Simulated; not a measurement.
# Na4H4, PBE: a self-consistent calculation at fixed positions

Program: an electronic-structure code (development build), plane waves with its own PAW datasets. The cell is strained, with displaced atoms. It was generated, and needn't be a real material.

## Input

Lengths are in Å, energies in eV and positions fractional. Keys for the starting density, mixing and convergence are left out.

```yaml
crystal:
  lattice:
    - [-2.440915, 4.898841, 2.469646]
    - [2.406775, -2.473698, 4.953707]
    - [2.454337, 2.469157, -0.026052]
  atoms:
    - { symbol: Na, position: [0.994436, 0.991666, 0.008426] }
    - { symbol: Na, position: [0.003587, 0.494206, 0.522761] }
    - { symbol: Na, position: [0.501828, 0.744326, 0.75027] }
    - { symbol: Na, position: [0.498377, 0.229945, 0.244167] }
    - { symbol: H, position: [0.256645, 0.373195, 0.877308] }
    - { symbol: H, position: [0.251677, 0.881824, 0.387887] }
    - { symbol: H, position: [0.740071, 0.121847, 0.631881] }
    - { symbol: H, position: [0.758061, 0.620486, 0.104113] }
kpoints:
  mp_grid: { grid: [3, 3, 5], shift: [0.0, 0.5, 0.5] }
magnetization:
  spin_polarized: false
scf:
  occupations: { method: fermi_dirac }
  lower_state_search: "off"
hamiltonian:
  pseudopotentials: { kind: paw }
  xc: pbe
basis:
  ecutwfc: 420
```

## Result

- Free energy: -6010.6680 eV per cell, -751.3335 eV per atom (its zero depends on the PAW datasets)
- Energy extrapolated to zero smearing: -6010.6680 eV per cell
- Valence electrons: 40
- k-points at the start of the run: 23
- Spin: not polarised

Electrons near each atom are the smooth valence density's integral over a sphere (radii in Å: Na 1.40, H 0.66). The spheres may overlap, only waves up to 11 Å⁻¹ are summed, and the values aren't ionic charges.

| Atom | Electrons |
|---|---|
| Na 1 | 8.25 |
| Na 2 | 8.25 |
| Na 3 | 8.25 |
| Na 4 | 8.27 |
| H 5 | 0.62 |
| H 6 | 0.62 |
| H 7 | 0.62 |
| H 8 | 0.62 |

Long-wave Fourier components of the smooth valence density, as its integral over the cell times exp(-iG·r), in electrons:

| h k l | d, Å | Re | Im |
|---|---|---|---|
| 0 1 0 | 5.958 | 0.75 | 0.14 |
| 1 0 0 | 5.673 | -0.08 | 0.10 |
| 1 -1 0 | 4.486 | -0.53 | 0.20 |
| 1 1 0 | 3.813 | -0.93 | 0.53 |
| 0 0 1 | 3.331 | 0.39 | 0.79 |
| 1 0 1 | 3.325 | -0.34 | 1.07 |
| 1 -1 1 | 2.984 | 0.02 | -0.95 |
| 0 2 0 | 2.979 | 0.30 | -0.95 |
| 0 1 1 | 2.948 | -0.17 | -2.01 |
| 0 1 -1 | 2.869 | 22.8 | 2.67 |
| 2 0 0 | 2.837 | 22.9 | 0.21 |
| 1 -2 0 | 2.832 | 22.7 | -3.12 |
| 1 1 1 | 2.829 | 22.8 | 0.68 |
| 2 -1 0 | 2.738 | 0.38 | 0.43 |

This state isn't known to be the ground state.
